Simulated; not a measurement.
# Cl8VGe6, a composed functional: a self-consistent calculation at fixed positions

Program: an electronic-structure code (development build), plane waves with its own PAW datasets. The cell is a known structure type with other elements put in, then strained and with its atoms displaced. It was generated, and needn't be a real material.

## Input

Lengths are in Å, energies in eV and positions fractional. Keys for the starting density, mixing and convergence are left out.

```yaml
crystal:
  lattice:
    - [-0.012748, 5.598834, 5.477705]
    - [5.321808, 0.007685, 5.457272]
    - [5.170516, 5.427109, 0.158977]
  atoms:
    - { symbol: Cl, position: [0.23246, 0.253895, 0.256169] }
    - { symbol: Cl, position: [0.764856, 0.743775, 0.715083] }
    - { symbol: V, position: [0.013433, 0.961635, 0.981264] }
    - { symbol: Ge, position: [0.502089, 0.011954, 0.97963] }
    - { symbol: Ge, position: [0.51604, 0.004456, 0.498742] }
    - { symbol: Ge, position: [0.986105, 0.516183, 0.469284] }
    - { symbol: Ge, position: [0.977951, 0.506084, 0.00695] }
    - { symbol: Ge, position: [0.485907, 0.541128, 0.999828] }
    - { symbol: Ge, position: [0.993144, 0.002114, 0.477033] }
    - { symbol: Cl, position: [0.748844, 0.260087, 0.216422] }
    - { symbol: Cl, position: [0.246206, 0.757708, 0.223935] }
    - { symbol: Cl, position: [0.239148, 0.74829, 0.768349] }
    - { symbol: Cl, position: [0.745896, 0.255955, 0.757871] }
    - { symbol: Cl, position: [0.230614, 0.244619, 0.765262] }
    - { symbol: Cl, position: [0.754541, 0.758937, 0.248945] }
kpoints:
  mp_grid: { grid: [3, 3, 3], shift: [0.5, 0.5, 0.0] }
magnetization:
  spin_polarized: false
scf:
  occupations: { method: fermi_dirac }
  lower_state_search: "off"
hamiltonian:
  pseudopotentials: { kind: paw }
  xc: { exchange: r2scan, correlation: pbe }
basis:
  ecutwfc: 500
```

## Result

- Free energy: -37395.1050 eV per cell, -2493.0070 eV per atom (its zero depends on the PAW datasets)
- Energy extrapolated to zero smearing: -37394.8916 eV per cell
- Valence electrons: 153
- k-points at the start of the run: 14
- Spin: not polarised

Electrons near each atom are the smooth valence density's integral over a sphere (radii in Å: Cl 1.28, V 1.40, Ge 1.40). The spheres may overlap, only waves up to 11 Å⁻¹ are summed, and the values aren't ionic charges.

| Atom | Electrons |
|---|---|
| Cl 1 | 6.26 |
| Cl 2 | 6.32 |
| V 3 | 11.97 |
| Ge 4 | 12.53 |
| Ge 5 | 12.57 |
| Ge 6 | 12.69 |
| Ge 7 | 12.57 |
| Ge 8 | 12.68 |
| Ge 9 | 12.57 |
| Cl 10 | 6.26 |
| Cl 11 | 6.34 |
| Cl 12 | 6.33 |
| Cl 13 | 6.24 |
| Cl 14 | 6.24 |
| Cl 15 | 6.32 |

Long-wave Fourier components of the smooth valence density, as its integral over the cell times exp(-iG·r), in electrons:

| h k l | d, Å | Re | Im |
|---|---|---|---|
| 1 0 0 | 6.285 | 13.8 | 2.75 |
| 1 1 1 | 6.269 | 14.6 | -1.41 |
| 0 1 0 | 6.262 | 11.4 | 6.19 |
| 0 0 1 | 6.028 | 13.8 | -1.80 |
| 1 0 1 | 5.505 | -12.5 | -8.73 |
| 1 1 0 | 5.384 | -13.2 | 1.01 |
| 0 1 1 | 5.249 | -13.1 | 6.55 |
| 2 1 1 | 3.915 | -11.8 | 4.77 |
| 1 -1 0 | 3.860 | -12.9 | -3.35 |
| 1 2 1 | 3.810 | -12.3 | 6.50 |
| 0 1 -1 | 3.786 | -12.2 | -0.07 |
| 1 1 2 | 3.741 | -12.0 | 0.13 |
| 1 0 -1 | 3.709 | -12.0 | -0.06 |
| 2 0 1 | 3.350 | 8.14 | 0.41 |

This state isn't known to be the ground state.
